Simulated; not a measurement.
# K4P4Na2In2, PBEsol with spin-orbit coupling: a self-consistent calculation at fixed positions

Program: an electronic-structure code (development build), plane waves with its own PAW datasets. The cell matches entry 8104515 of the Crystallography Open Database, at 1.034 times its volume per atom.

## Input

Lengths are in Å, energies in eV and positions fractional. Keys for the starting density, mixing and convergence are left out.

```yaml
crystal:
  lattice:
    - [0.0, 0.0, 6.701269]
    - [6.723112, 0.0, 0.0]
    - [3.361556, 7.531179, -3.350635]
  atoms:
    - { symbol: K, position: [0.82266, 0.41528, 0.64532] }
    - { symbol: K, position: [0.17734, 0.58472, 0.35468] }
    - { symbol: K, position: [0.67734, 0.0606, 0.35468] }
    - { symbol: K, position: [0.32266, 0.9394, 0.64532] }
    - { symbol: P, position: [0.59868, 0.6155, 0.19736] }
    - { symbol: P, position: [0.40132, 0.3845, 0.80264] }
    - { symbol: P, position: [0.90132, 0.81286, 0.80264] }
    - { symbol: P, position: [0.09868, 0.18714, 0.19736] }
    - { symbol: Na, position: [0.25, 0.0, 0.0] }
    - { symbol: Na, position: [0.75, 0.0, 0.0] }
    - { symbol: In, position: [0.75, 0.5, 0.0] }
    - { symbol: In, position: [0.25, 0.5, 0.0] }
kpoints:
  mp_grid: { grid: [3, 3, 3], shift: [0.0, 0.0, 0.5] }
magnetization:
  noncollinear: true
  spin_orbit: true
scf:
  occupations: { method: fermi_dirac }
hamiltonian:
  pseudopotentials: { kind: paw_fr }
  xc: pbesol
basis:
  ecutwfc: 420
```

## Result

- Free energy: -23035.8378 eV per cell, -1919.6532 eV per atom (its zero depends on the PAW datasets)
- Energy extrapolated to zero smearing: -23035.8374 eV per cell
- Valence electrons: 100
- k-points at the start of the run: 27 (the crystal's symmetry wasn't imposed)
- Spin: spinor wavefunctions, with every site's spin moment under 0.01 μB

Electrons near each atom are the smooth valence density's integral over a sphere (radii in Å: K 1.40, P 1.39, Na 1.40, In 1.40). The spheres may overlap, only waves up to 11 Å⁻¹ are summed, and the values aren't ionic charges.

| Atom | Electrons |
|---|---|
| K 1 | 7.83 |
| K 2 | 7.83 |
| K 3 | 7.83 |
| K 4 | 7.83 |
| P 5 | 4.34 |
| P 6 | 4.34 |
| P 7 | 4.34 |
| P 8 | 4.34 |
| Na 9 | 8.33 |
| Na 10 | 8.33 |
| In 11 | 11.49 |
| In 12 | 11.49 |

Long-wave Fourier components of the smooth valence density, as its integral over the cell times exp(-iG·r), in electrons:

| h k l | d, Å | Re | Im |
|---|---|---|---|
| 0 0 1 | 7.531 | 26.6 | 0.00 |
| 0 1 0 | 6.139 | -7.99 | 0.00 |
| 0 1 1 | 6.139 | -7.99 | 0.00 |
| 0 1 -1 | 4.023 | -4.63 | 0.00 |
| 0 1 2 | 4.023 | -4.63 | 0.00 |
| 1 1 -1 | 4.015 | -8.58 | 0.00 |
| 1 -1 -2 | 4.015 | 8.58 | 0.00 |
| 1 1 1 | 4.015 | 8.58 | 0.00 |
| 1 -1 0 | 4.015 | -8.58 | 0.00 |
| 0 0 2 | 3.766 | 17.5 | 0.00 |
| 0 2 1 | 3.362 | 0.41 | 0.00 |
| 2 0 -1 | 3.351 | 1.01 | 0.00 |
| 0 2 0 | 3.070 | 39.0 | 0.00 |
| 0 2 2 | 3.070 | 39.0 | 0.00 |

This state isn't known to be the ground state.
